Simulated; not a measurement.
# Sm2Ti2Se2O5, PBE: a self-consistent calculation at fixed positions

Program: an electronic-structure code (development build), plane waves with its own PAW datasets. The cell is a known structure type with other elements put in, then strained and with its atoms displaced. It was generated, and needn't be a real material.

## Input

Lengths are in Å, energies in eV and positions fractional. Keys for the starting density, mixing and convergence are left out.

```yaml
crystal:
  lattice:
    - [-0.074327, 4.050145, 0.02511]
    - [3.754203, -0.074327, 0.057053]
    - [1.668449, 1.912435, -11.781597]
  atoms:
    - { symbol: Sm, position: [0.336204, 0.335114, 0.334498] }
    - { symbol: Sm, position: [0.663365, 0.646122, 0.669341] }
    - { symbol: Ti, position: [0.072689, 0.089462, 0.84024] }
    - { symbol: Ti, position: [0.912066, 0.920673, 0.158351] }
    - { symbol: Se, position: [0.209109, 0.218799, 0.586209] }
    - { symbol: Se, position: [0.801521, 0.800328, 0.408163] }
    - { symbol: O, position: [0.578888, 0.098446, 0.809071] }
    - { symbol: O, position: [0.097316, 0.617656, 0.800602] }
    - { symbol: O, position: [0.41057, 0.902745, 0.193836] }
    - { symbol: O, position: [0.893566, 0.41244, 0.199662] }
    - { symbol: O, position: [0.989364, 0.005368, 0.994566] }
kpoints:
  mp_grid: { grid: [5, 5, 2], shift: [0.5, 0.5, 0.5] }
magnetization:
  spin_polarized: false
scf:
  occupations: { method: fermi_dirac }
  lower_state_search: "off"
hamiltonian:
  pseudopotentials: { kind: paw }
  xc: pbe
basis:
  ecutwfc: 420
```

## Result

- Free energy: -35271.9767 eV per cell, -3206.5433 eV per atom (its zero depends on the PAW datasets)
- Energy extrapolated to zero smearing: -35271.2383 eV per cell
- Valence electrons: 118
- k-points at the start of the run: 25
- Spin: not polarised

Electrons near each atom are the smooth valence density's integral over a sphere (radii in Å: Sm 1.40, Ti 1.40, Se 1.40, O 0.95). The spheres may overlap, only waves up to 11 Å⁻¹ are summed, and the values aren't ionic charges.

| Atom | Electrons |
|---|---|
| Sm 1 | 13.70 |
| Sm 2 | 13.70 |
| Ti 3 | 11.75 |
| Ti 4 | 11.48 |
| Se 5 | 15.18 |
| Se 6 | 15.19 |
| O 7 | 5.66 |
| O 8 | 5.73 |
| O 9 | 5.65 |
| O 10 | 5.71 |
| O 11 | 5.66 |

Long-wave Fourier components of the smooth valence density, as its integral over the cell times exp(-iG·r), in electrons:

| h k l | d, Å | Re | Im |
|---|---|---|---|
| 0 0 1 | 11.818 | -15.2 | -0.06 |
| 0 0 2 | 5.909 | -21.0 | 1.28 |
| 1 0 0 | 3.998 | 15.5 | 0.74 |
| 1 0 1 | 3.981 | 16.7 | 1.38 |
| 0 0 3 | 3.939 | -4.83 | -0.04 |
| 0 1 0 | 3.722 | 14.1 | -0.96 |
| 0 1 1 | 3.688 | 18.0 | -0.44 |
| 1 0 -1 | 3.620 | 6.47 | 1.39 |
| 1 0 2 | 3.581 | 8.54 | 0.23 |
| 0 1 -1 | 3.427 | 8.27 | 2.06 |
| 0 1 2 | 3.348 | 8.11 | 1.04 |
| 1 0 -2 | 3.095 | 6.17 | -2.05 |
| 1 0 3 | 3.054 | 5.81 | 0.62 |
| 0 1 -2 | 2.982 | 6.75 | -3.65 |

This state isn't known to be the ground state.
